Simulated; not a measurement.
# Yb4In8Ni4, a composed functional: a self-consistent calculation at fixed positions

Program: an electronic-structure code (development build), plane waves with its own PAW datasets. The cell is a known structure type with other elements put in, then strained and with its atoms displaced. It was generated, and needn't be a real material.

## Input

Lengths are in Å, energies in eV and positions fractional. Keys for the starting density, mixing and convergence are left out.

```yaml
crystal:
  lattice:
    - [-0.000472, 8.942952, 0.000379]
    - [4.351382, -0.000229, -0.002178]
    - [2.179645, 4.471007, -8.370168]
  atoms:
    - { symbol: Yb, position: [0.281434, 0.275578, 0.423229] }
    - { symbol: Yb, position: [0.688978, 0.669188, 0.603326] }
    - { symbol: Yb, position: [0.726756, 0.47894, 0.000283] }
    - { symbol: Yb, position: [0.277071, 0.548285, 0.997885] }
    - { symbol: In, position: [0.65076, 0.284508, 0.39548] }
    - { symbol: In, position: [0.949134, 0.307288, 0.4118] }
    - { symbol: In, position: [0.329318, 0.703008, 0.624302] }
    - { symbol: In, position: [0.05685, 0.724894, 0.607832] }
    - { symbol: In, position: [0.063939, 0.108407, 0.84491] }
    - { symbol: In, position: [0.926191, 0.929543, 0.180177] }
    - { symbol: In, position: [0.431242, 0.910375, 0.159641] }
    - { symbol: In, position: [0.578524, 0.071161, 0.835454] }
    - { symbol: Ni, position: [0.394466, 0.162017, 0.694852] }
    - { symbol: Ni, position: [0.89405, 0.135374, 0.715766] }
    - { symbol: Ni, position: [0.607338, 0.835329, 0.326604] }
    - { symbol: Ni, position: [0.107429, 0.826311, 0.292639] }
kpoints:
  mp_grid: { grid: [3, 4, 2], shift: [0.5, 0.5, 0.0] }
magnetization:
  spin_polarized: false
scf:
  occupations: { method: gaussian, width: 0.0132 }
  lower_state_search: standard
hamiltonian:
  pseudopotentials: { kind: paw }
  xc: { exchange: r2scan, correlation: pbe }
basis:
  ecutwfc: 500
```

## Result

- Free energy: -123487.4934 eV per cell, -7717.9683 eV per atom (its zero depends on the PAW datasets)
- Energy extrapolated to zero smearing: -123487.4929 eV per cell
- Valence electrons: 272
- k-points at the start of the run: 12
- Spin: not polarised

Electrons near each atom are the smooth valence density's integral over a sphere (radii in Å: Yb 1.40, In 1.40, Ni 1.38). The spheres may overlap, only waves up to 11 Å⁻¹ are summed, and the values aren't ionic charges.

| Atom | Electrons |
|---|---|
| Yb 1 | 22.16 |
| Yb 2 | 22.15 |
| Yb 3 | 21.94 |
| Yb 4 | 21.95 |
| In 5 | 11.85 |
| In 6 | 11.74 |
| In 7 | 11.87 |
| In 8 | 11.83 |
| In 9 | 11.64 |
| In 10 | 11.64 |
| In 11 | 11.69 |
| In 12 | 11.80 |
| Ni 13 | 17.86 |
| Ni 14 | 17.89 |
| Ni 15 | 17.89 |
| Ni 16 | 17.86 |

Long-wave Fourier components of the smooth valence density, as its integral over the cell times exp(-iG·r), in electrons:

| h k l | d, Å | Re | Im |
|---|---|---|---|
| 0 0 1 | 8.369 | -28.2 | 6.20 |
| 1 0 0 | 7.888 | -9.88 | -0.97 |
| 1 0 1 | 7.888 | -7.68 | -0.95 |
| 1 0 -1 | 4.734 | 5.66 | 4.31 |
| 1 0 2 | 4.734 | -6.99 | -0.41 |
| 2 0 1 | 4.471 | -32.3 | 7.30 |
| 0 1 1 | 4.212 | 10.3 | 2.29 |
| 0 1 0 | 4.210 | 6.88 | 2.63 |
| 0 0 2 | 4.185 | -3.21 | 2.17 |
| 2 0 0 | 3.944 | -23.2 | -6.63 |
| 2 0 2 | 3.944 | -19.9 | -2.98 |
| 1 -1 0 | 3.913 | 13.5 | 0.26 |
| 1 1 1 | 3.913 | 32.4 | 3.57 |
| 1 -1 -1 | 3.546 | -14.9 | 0.26 |

This state isn't known to be the ground state.
